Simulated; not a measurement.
# K2As2Al2O7, a composed functional: a self-consistent calculation at fixed positions

Program: an electronic-structure code (development build), plane waves with its own PAW datasets. The cell is a known structure type with other elements put in, then strained and with its atoms displaced. It was generated, and needn't be a real material.

## Input

Lengths are in Å, energies in eV and positions fractional. Keys for the starting density, mixing and convergence are left out.

```yaml
crystal:
  lattice:
    - [5.476764, -0.031318, 0.047835]
    - [-2.765505, 4.865465, 0.008529]
    - [0.068323, 0.053513, 7.803247]
  atoms:
    - { symbol: K, position: [0.321086, 0.668355, 0.593426] }
    - { symbol: K, position: [0.642016, 0.294976, 0.406063] }
    - { symbol: As, position: [0.329881, 0.67064, 0.162298] }
    - { symbol: As, position: [0.635717, 0.338384, 0.830609] }
    - { symbol: Al, position: [0.998384, 0.002267, 0.198307] }
    - { symbol: Al, position: [0.996068, 0.000918, 0.775642] }
    - { symbol: O, position: [0.162258, 0.826116, 0.293456] }
    - { symbol: O, position: [0.187807, 0.350506, 0.282041] }
    - { symbol: O, position: [0.698349, 0.84228, 0.302774] }
    - { symbol: O, position: [0.819667, 0.167371, 0.714956] }
    - { symbol: O, position: [0.329815, 0.142811, 0.70515] }
    - { symbol: O, position: [0.860254, 0.682886, 0.701639] }
    - { symbol: O, position: [0.006598, 0.008869, 0.010496] }
kpoints:
  mp_grid: { grid: [4, 4, 3], shift: [0.0, 0.5, 0.0] }
magnetization:
  spin_polarized: false
scf:
  occupations: { method: fermi_dirac }
  lower_state_search: "off"
hamiltonian:
  pseudopotentials: { kind: paw }
  xc: { exchange: rpw86, correlation: none }
basis:
  ecutwfc: 420
```

## Result

- Free energy: -17796.7980 eV per cell, -1368.9845 eV per atom (its zero depends on the PAW datasets)
- Energy extrapolated to zero smearing: -17796.7980 eV per cell
- Valence electrons: 96
- k-points at the start of the run: 24
- Spin: not polarised

Electrons near each atom are the smooth valence density's integral over a sphere (radii in Å: K 1.40, As 1.40, Al 1.40, O 0.95). The spheres may overlap, only waves up to 11 Å⁻¹ are summed, and the values aren't ionic charges.

| Atom | Electrons |
|---|---|
| K 1 | 7.87 |
| K 2 | 7.86 |
| As 3 | 14.48 |
| As 4 | 14.50 |
| Al 5 | 6.04 |
| Al 6 | 5.01 |
| O 7 | 5.76 |
| O 8 | 5.78 |
| O 9 | 5.76 |
| O 10 | 5.78 |
| O 11 | 5.87 |
| O 12 | 5.78 |
| O 13 | 5.95 |

Long-wave Fourier components of the smooth valence density, as its integral over the cell times exp(-iG·r), in electrons:

| h k l | d, Å | Re | Im |
|---|---|---|---|
| 0 0 1 | 7.802 | -1.80 | -0.10 |
| 0 1 0 | 4.849 | -2.98 | 0.51 |
| 1 -1 0 | 4.792 | -4.84 | -2.40 |
| 1 0 0 | 4.745 | -6.40 | -2.61 |
| 0 1 1 | 4.144 | 21.4 | -0.51 |
| 1 -1 1 | 4.099 | 26.7 | 0.62 |
| 1 0 1 | 4.094 | -15.3 | -2.66 |
| 0 1 -1 | 4.093 | -16.8 | -0.38 |
| 1 -1 -1 | 4.068 | -15.5 | 0.58 |
| 1 0 -1 | 4.015 | 22.0 | 0.43 |
| 0 0 2 | 3.901 | -29.0 | -1.44 |
| 0 1 2 | 3.060 | 22.4 | 0.36 |
| 1 0 2 | 3.046 | -17.3 | -3.27 |
| 1 -1 2 | 3.038 | 21.0 | 3.80 |

This state isn't known to be the ground state.
